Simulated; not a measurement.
# O6Ba2YRu, r2SCAN: a self-consistent calculation at fixed positions

Program: an electronic-structure code (development build), plane waves with its own PAW datasets. The cell is a slab in vacuum. It was generated, and needn't be a real material.

## Input

Lengths are in Å, energies in eV and positions fractional. Keys for the starting density, mixing and convergence are left out.

```yaml
crystal:
  lattice:
    - [5.839715, 0.0, 0.0]
    - [0.02246, 5.774294, 0.0]
    - [0.0, 0.0, 19.31679866]
  atoms:
    - { symbol: O, position: [0.347832, 0.647458, 0.55919681] }
    - { symbol: O, position: [0.123272, 0.885498, 0.45615729] }
    - { symbol: O, position: [0.878231, 0.123028, 0.55586652] }
    - { symbol: O, position: [0.619089, 0.378559, 0.44003151] }
    - { symbol: O, position: [0.890065, 0.643619, 0.55699812] }
    - { symbol: O, position: [0.350747, 0.118688, 0.55528902] }
    - { symbol: Ba, position: [0.114184, 0.383612, 0.45120203] }
    - { symbol: Ba, position: [0.622323, 0.881951, 0.44858714] }
    - { symbol: "Y", position: [0.628252, 0.385008, 0.55413655] }
    - { symbol: Ru, position: [0.119948, 0.885384, 0.55996849] }
kpoints:
  mp_grid: { grid: [3, 3, 1], shift: [0.0, 0.0, 0.0] }
magnetization:
  spin_polarized: true
scf:
  occupations: { method: cold, width: 0.098 }
hamiltonian:
  pseudopotentials: { kind: paw }
  xc: r2scan
efield:
  axis: 3
  dipole_correction: true
  amplitude: -0.298
basis:
  ecutwfc: 500
```

## Result

- Free energy: -25097.8106 eV per cell, -2509.7811 eV per atom (its zero depends on the PAW datasets)
- Energy extrapolated to zero smearing: -25097.8106 eV per cell
- Valence electrons: 83
- k-points at the start of the run: 5
- Spin: collinear
- Total spin moment of the cell: about 3.0 μB

Electrons near each atom are the smooth valence density's integral over a sphere (radii in Å: O 0.95, Ba 1.40, Y 1.40, Ru 1.40). The spheres may overlap, only waves up to 11 Å⁻¹ are summed, and the values aren't ionic charges. The spin moments are the program's own, from other spheres that don't overlap.

| Atom | Electrons | Spin moment, μB |
|---|---|---|
| O 1 | 5.69 | 0.20 |
| O 2 | 5.59 | -0.02 |
| O 3 | 5.72 | 0.15 |
| O 4 | 5.61 | 0.03 |
| O 5 | 5.72 | 0.16 |
| O 6 | 5.70 | 0.22 |
| Ba 7 | 7.34 | 0.01 |
| Ba 8 | 7.33 | 0.01 |
| Y 9 | 9.19 | 0.00 |
| Ru 10 | 15.58 | 1.50 |

Long-wave Fourier components of the smooth valence density, as its integral over the cell times exp(-iG·r), in electrons:

| h k l | d, Å | Re | Im |
|---|---|---|---|
| 0 0 1 | 19.317 | -77.0 | 8.09 |
| 0 0 2 | 9.658 | 60.4 | -14.7 |
| 0 0 3 | 6.439 | -37.2 | 18.7 |
| 1 0 0 | 5.840 | 5.79 | -4.45 |
| 0 1 0 | 5.774 | 4.99 | 4.14 |
| 1 0 1 | 5.590 | -2.94 | 6.96 |
| 1 0 -1 | 5.590 | -7.99 | 1.43 |
| 0 1 1 | 5.532 | -7.06 | -1.54 |
| 0 1 -1 | 5.532 | -2.38 | -6.13 |
| 1 0 2 | 4.997 | 0.15 | -8.34 |
| 1 0 -2 | 4.997 | 8.99 | 1.41 |
| 0 1 2 | 4.956 | 8.03 | -1.10 |
| 0 1 -2 | 4.956 | -0.17 | 7.03 |
| 0 0 4 | 4.829 | 12.3 | -19.6 |

This state isn't known to be the ground state.
